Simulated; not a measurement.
# TiS2Li, a composed functional: a self-consistent calculation at fixed positions

Program: an electronic-structure code (development build), plane waves with its own PAW datasets. The cell is strained, with displaced atoms. It was generated, and needn't be a real material.

## Input

Lengths are in Å, energies in eV and positions fractional. Keys for the starting density, mixing and convergence are left out.

```yaml
crystal:
  lattice:
    - [3.42334, 0.015149, -0.010057]
    - [-1.69855, 3.013889, 0.030351]
    - [-0.016818, 0.048896, 5.73403]
  atoms:
    - { symbol: Ti, position: [0.932431, 0.969419, 0.979503], spin: 1.0 }
    - { symbol: S, position: [0.362168, 0.693462, 0.302554] }
    - { symbol: S, position: [0.698381, 0.338635, 0.73044] }
    - { symbol: Li, position: [0.00272, 0.988693, 0.490161] }
kpoints:
  mp_grid: { grid: [6, 6, 3], shift: [0, 0, 0] }
magnetization:
  spin_polarized: true
scf:
  occupations: { method: fermi_dirac, width: 0.0401 }
hamiltonian:
  pseudopotentials: { kind: paw }
  xc:
    exchange: pbe
    correlation: pbe
    exx: { coeff: 0.145, omega: 0.266 }
basis:
  ecutwfc: 420
```

## Result

- Free energy: -4513.3748 eV per cell, -1128.3437 eV per atom (its zero depends on the PAW datasets)
- Energy extrapolated to zero smearing: -4513.3737 eV per cell
- Valence electrons: 27
- k-points at the start of the run: 56
- Spin: collinear
- Total spin moment of the cell: about 1.0 μB

Electrons near each atom are the smooth valence density's integral over a sphere (radii in Å: Ti 1.40, S 1.32, Li 1.40). The spheres may overlap, only waves up to 11 Å⁻¹ are summed, and the values aren't ionic charges. The spin moments are the program's own, from other spheres that don't overlap.

| Atom | Electrons | Spin moment, μB |
|---|---|---|
| Ti 1 | 10.87 | 0.69 |
| S 2 | 5.42 | -0.02 |
| S 3 | 5.54 | -0.01 |
| Li 4 | 3.60 | 0.01 |

Long-wave Fourier components of the smooth valence density, as its integral over the cell times exp(-iG·r), in electrons:

| h k l | d, Å | Re | Im |
|---|---|---|---|
| 0 0 1 | 5.733 | 5.36 | 1.31 |
| 0 1 0 | 3.021 | 6.70 | 1.78 |
| 1 0 0 | 2.990 | 5.90 | 3.47 |
| 1 -1 0 | 2.967 | 5.88 | 1.76 |
| 0 0 2 | 2.867 | 4.14 | 3.01 |
| 0 1 1 | 2.692 | 8.59 | 0.99 |
| 1 0 1 | 2.654 | 0.81 | 4.33 |
| 0 1 -1 | 2.654 | 1.50 | 0.39 |
| 1 -1 -1 | 2.650 | 1.87 | 0.92 |
| 1 0 -1 | 2.647 | 8.44 | 1.70 |
| 1 -1 1 | 2.621 | 7.91 | 1.60 |
| 0 1 2 | 2.097 | 6.13 | 2.53 |
| 1 -1 -2 | 2.076 | 8.08 | -0.23 |
| 1 0 2 | 2.072 | 6.78 | 2.75 |

This state isn't known to be the ground state.
